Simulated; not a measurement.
# Cs4Br4F15O, a composed functional: a self-consistent calculation at fixed positions

Program: an electronic-structure code (development build), plane waves with its own PAW datasets. The cell is a crystal's, with a point defect. It was generated, and needn't be a real material.

## Input

Lengths are in Å, energies in eV and positions fractional. Keys for the starting density, mixing and convergence are left out.

```yaml
crystal:
  lattice:
    - [-0.002159, 6.92809, 0.03464]
    - [8.356626, -3.435402, 6.133884]
    - [2.785583, 3.431899, -6.135879]
  atoms:
    - { symbol: Cs, position: [0.2039, 0.100286, 0.685681] }
    - { symbol: Cs, position: [0.233416, 0.613436, 0.179449] }
    - { symbol: Cs, position: [0.801799, 0.380335, 0.815304] }
    - { symbol: Cs, position: [0.794625, 0.889324, 0.294768] }
    - { symbol: Br, position: [0.485504, 0.990927, 0.015304] }
    - { symbol: Br, position: [0.517107, 0.498354, 0.494618] }
    - { symbol: Br, position: [0.004548, 0.252244, 0.248731] }
    - { symbol: Br, position: [0.980462, 0.755214, 0.753591] }
    - { symbol: F, position: [0.342999, 0.40983, 0.739759] }
    - { symbol: F, position: [0.356677, 0.923716, 0.24071] }
    - { symbol: F, position: [0.659217, 0.086295, 0.78764] }
    - { symbol: F, position: [0.639699, 0.578284, 0.299657] }
    - { symbol: F, position: [0.305503, 0.300577, 0.100647] }
    - { symbol: F, position: [0.285837, 0.799563, 0.59729] }
    - { symbol: F, position: [0.910698, 0.284289, 0.061375] }
    - { symbol: F, position: [0.92305, 0.806959, 0.59641] }
    - { symbol: F, position: [0.662668, 0.191096, 0.426912] }
    - { symbol: O, position: [0.705811, 0.682484, 0.896868] }
    - { symbol: F, position: [0.064847, 0.194275, 0.435829] }
    - { symbol: F, position: [0.067032, 0.684976, 0.92003] }
    - { symbol: F, position: [0.759559, 0.01113, 0.007131] }
    - { symbol: F, position: [0.773887, 0.495846, 0.51356] }
    - { symbol: F, position: [0.21107, 0.980409, 0.981593] }
    - { symbol: F, position: [0.19636, 0.509479, 0.508593] }
kpoints:
  mp_grid: { grid: [3, 2, 3], shift: [0.0, 0.5, 0.0] }
magnetization:
  spin_polarized: false
scf:
  occupations: { method: gaussian, width: 0.0153 }
  lower_state_search: "off"
hamiltonian:
  pseudopotentials: { kind: paw }
  xc: { exchange: r2scan, correlation: pbe }
basis:
  ecutwfc: 500
```

## Result

- Free energy: -46615.9450 eV per cell, -1942.3310 eV per atom (its zero depends on the PAW datasets)
- Energy extrapolated to zero smearing: -46615.9423 eV per cell
- Valence electrons: 175
- k-points at the start of the run: 9
- Spin: not polarised

Electrons near each atom are the smooth valence density's integral over a sphere (radii in Å: Cs 1.40, Br 1.40, F 0.96, O 0.95). The spheres may overlap, only waves up to 11 Å⁻¹ are summed, and the values aren't ionic charges.

| Atom | Electrons |
|---|---|
| Cs 1 | 6.70 |
| Cs 2 | 6.70 |
| Cs 3 | 6.70 |
| Cs 4 | 6.70 |
| Br 5 | 6.74 |
| Br 6 | 6.79 |
| Br 7 | 6.29 |
| Br 8 | 7.30 |
| F 9 | 6.68 |
| F 10 | 6.76 |
| F 11 | 6.69 |
| F 12 | 6.81 |
| F 13 | 6.69 |
| F 14 | 6.74 |
| F 15 | 6.68 |
| F 16 | 6.82 |
| F 17 | 6.65 |
| O 18 | 5.58 |
| F 19 | 6.68 |
| F 20 | 6.70 |
| F 21 | 6.75 |
| F 22 | 6.70 |
| F 23 | 6.70 |
| F 24 | 6.65 |

Long-wave Fourier components of the smooth valence density, as the integral over the cell of the density times exp(-iG·r), in electrons:

| h k l | d, Å | Re | Im |
|---|---|---|---|
| 0 1 0 | 10.149 | 1.44 | -1.35 |
| 0 0 1 | 6.607 | -0.41 | 3.23 |
| 0 1 -1 | 6.152 | 25.1 | 0.46 |
| 1 0 0 | 6.063 | 10.9 | 0.14 |
| 1 -1 1 | 6.011 | 9.99 | 2.26 |
| 1 -1 0 | 5.735 | -3.12 | -1.54 |
| 1 0 1 | 5.710 | 0.05 | 5.48 |
| 0 1 1 | 5.076 | 10.6 | -2.18 |
| 0 2 0 | 5.074 | 3.65 | -1.37 |
| 1 1 0 | 4.799 | 2.86 | 1.49 |
| 1 -2 1 | 4.762 | -2.30 | -0.34 |
| 0 2 -1 | 4.502 | 0.06 | 2.47 |
| 1 -2 0 | 4.343 | -36.4 | -0.19 |
| 1 1 1 | 4.340 | -29.1 | 3.30 |

This state isn't known to be the ground state.
